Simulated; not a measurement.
# Au2Lu2O4, r2SCAN: a self-consistent calculation at fixed positions

Program: an electronic-structure code (development build), plane waves with its own PAW datasets. The cell is a known structure type with other elements put in, then strained and with its atoms displaced. It was generated, and needn't be a real material.

## Input

Lengths are in Å, energies in eV and positions fractional. Keys for the starting density, mixing and convergence are left out.

```yaml
crystal:
  lattice:
    - [1.772316, 3.063679, 0.003452]
    - [-1.766868, 3.060533, 0.000145]
    - [0.011435, 0.007179, 12.238121]
  atoms:
    - { symbol: Au, position: [0.299377, 0.38103, 0.25906] }
    - { symbol: Au, position: [0.563095, 0.783933, 0.759126] }
    - { symbol: Lu, position: [0.032035, 0.987729, 0.99297] }
    - { symbol: Lu, position: [0.046758, 0.012566, 0.480518] }
    - { symbol: O, position: [0.329898, 0.354546, 0.063858] }
    - { symbol: O, position: [0.724746, 0.586828, 0.573202] }
    - { symbol: O, position: [0.397081, 0.293419, 0.408661] }
    - { symbol: O, position: [0.673692, 0.67524, 0.911286] }
kpoints:
  mp_grid: { grid: [6, 6, 2], shift: [0.5, 0.0, 0.0] }
magnetization:
  spin_polarized: false
scf:
  occupations: { method: cold, width: 0.0359 }
  lower_state_search: "off"
hamiltonian:
  pseudopotentials: { kind: paw }
  xc: r2scan
basis:
  ecutwfc: 500
```

## Result

- Free energy: -58095.5331 eV per cell, -7261.9416 eV per atom (its zero depends on the PAW datasets)
- Energy extrapolated to zero smearing: -58095.5331 eV per cell
- Valence electrons: 112
- k-points at the start of the run: 36
- Spin: not polarised

Electrons near each atom are the smooth valence density's integral over a sphere (radii in Å: Au 1.40, Lu 1.40, O 0.95). The spheres may overlap, only waves up to 11 Å⁻¹ are summed, and the values aren't ionic charges.

| Atom | Electrons |
|---|---|
| Au 1 | 17.97 |
| Au 2 | 17.88 |
| Lu 3 | 23.07 |
| Lu 4 | 23.08 |
| O 5 | 5.72 |
| O 6 | 5.66 |
| O 7 | 5.88 |
| O 8 | 5.81 |

Long-wave Fourier components of the smooth valence density, as its integral over the cell times exp(-iG·r), in electrons:

| h k l | d, Å | Re | Im |
|---|---|---|---|
| 0 0 1 | 12.238 | 0.37 | -1.60 |
| 0 0 2 | 6.119 | 22.8 | 12.8 |
| 0 0 3 | 4.079 | 2.27 | -4.20 |
| 1 0 0 | 3.067 | 10.4 | -13.4 |
| 1 1 0 | 3.062 | 13.7 | -6.97 |
| 0 1 0 | 3.062 | 18.4 | 1.89 |
| 0 0 4 | 3.059 | 49.0 | 3.81 |
| 1 0 1 | 2.976 | -23.0 | -6.61 |
| 1 0 -1 | 2.973 | 22.9 | 7.40 |
| 1 1 1 | 2.971 | 26.9 | 0.40 |
| 0 1 -1 | 2.971 | 27.1 | -3.09 |
| 1 1 -1 | 2.970 | -26.8 | 7.29 |
| 0 1 1 | 2.970 | -25.2 | 13.9 |
| 1 0 2 | 2.744 | 41.8 | -0.36 |

This state isn't known to be the ground state.
